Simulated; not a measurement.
# SrPb2Nb2, r2SCAN0: a self-consistent calculation at fixed positions

Program: an electronic-structure code (development build), plane waves with its own PAW datasets. The cell is a known structure type with other elements put in, at an estimated volume. It was generated, and needn't be a real material.

## Input

Lengths are in Å, energies in eV and positions fractional. Keys for the starting density, mixing and convergence are left out.

```yaml
crystal:
  lattice:
    - [2.324489, 4.026129, 0.0]
    - [-2.324489, 4.026129, 0.0]
    - [0.0, 0.0, 7.722298]
  atoms:
    - { symbol: Sr, position: [0.0, 0.0, 0.0] }
    - { symbol: Pb, position: [0.3333, 0.3334, 0.6308] }
    - { symbol: Pb, position: [0.6667, 0.6666, 0.3692] }
    - { symbol: Nb, position: [0.3333, 0.3334, 0.2508] }
    - { symbol: Nb, position: [0.6667, 0.6666, 0.7492] }
kpoints:
  mp_grid: { grid: [3, 3, 1], shift: [0, 0, 0] }
magnetization:
  spin_polarized: false
scf:
  occupations: { method: fermi_dirac }
hamiltonian:
  pseudopotentials: { kind: paw }
  xc: r2scan0
basis:
  ecutwfc: 500
```

## Result

The hybrid ran on the mesh above. Its free energy and density were then corrected to a 5×5×3 mesh, by adding the change that an r2SCAN run showed between the two meshes.

- Free energy: -36510.7722 eV per cell, -7302.1544 eV per atom (its zero depends on the PAW datasets)
- Valence electrons: 64
- k-points at the start of the run: 4
- Spin: not polarised

Electrons near each atom are the smooth valence density's integral over a sphere (radii in Å: Sr 1.40, Pb 1.40, Nb 1.40). The spheres may overlap, only waves up to 11 Å⁻¹ are summed, and the values aren't ionic charges.

| Atom | Electrons |
|---|---|
| Sr 1 | 8.08 |
| Pb 2 | 12.26 |
| Pb 3 | 12.26 |
| Nb 4 | 11.19 |
| Nb 5 | 11.19 |

Long-wave Fourier components of the smooth valence density, as its integral over the cell times exp(-iG·r), in electrons:

| h k l | d, Å | Re | Im |
|---|---|---|---|
| 0 0 1 | 7.722 | -8.63 | 0.00 |
| 0 1 0 | 4.026 | -12.3 | 0.00 |
| 1 0 0 | 4.026 | -12.3 | 0.00 |
| 1 1 0 | 4.026 | -12.3 | 0.00 |
| 0 0 2 | 3.861 | -12.3 | 0.00 |
| 0 1 1 | 3.570 | 8.98 | 0.00 |
| 0 1 -1 | 3.570 | 14.0 | 0.00 |
| 1 0 1 | 3.570 | 8.97 | 0.00 |
| 1 0 -1 | 3.570 | 14.0 | 0.00 |
| 1 1 1 | 3.570 | 14.0 | 0.00 |
| 1 1 -1 | 3.570 | 8.97 | 0.00 |
| 0 1 2 | 2.787 | -0.86 | 0.00 |
| 0 1 -2 | 2.787 | 22.5 | 0.00 |
| 1 0 2 | 2.787 | -0.88 | 0.00 |

This state isn't known to be the ground state.
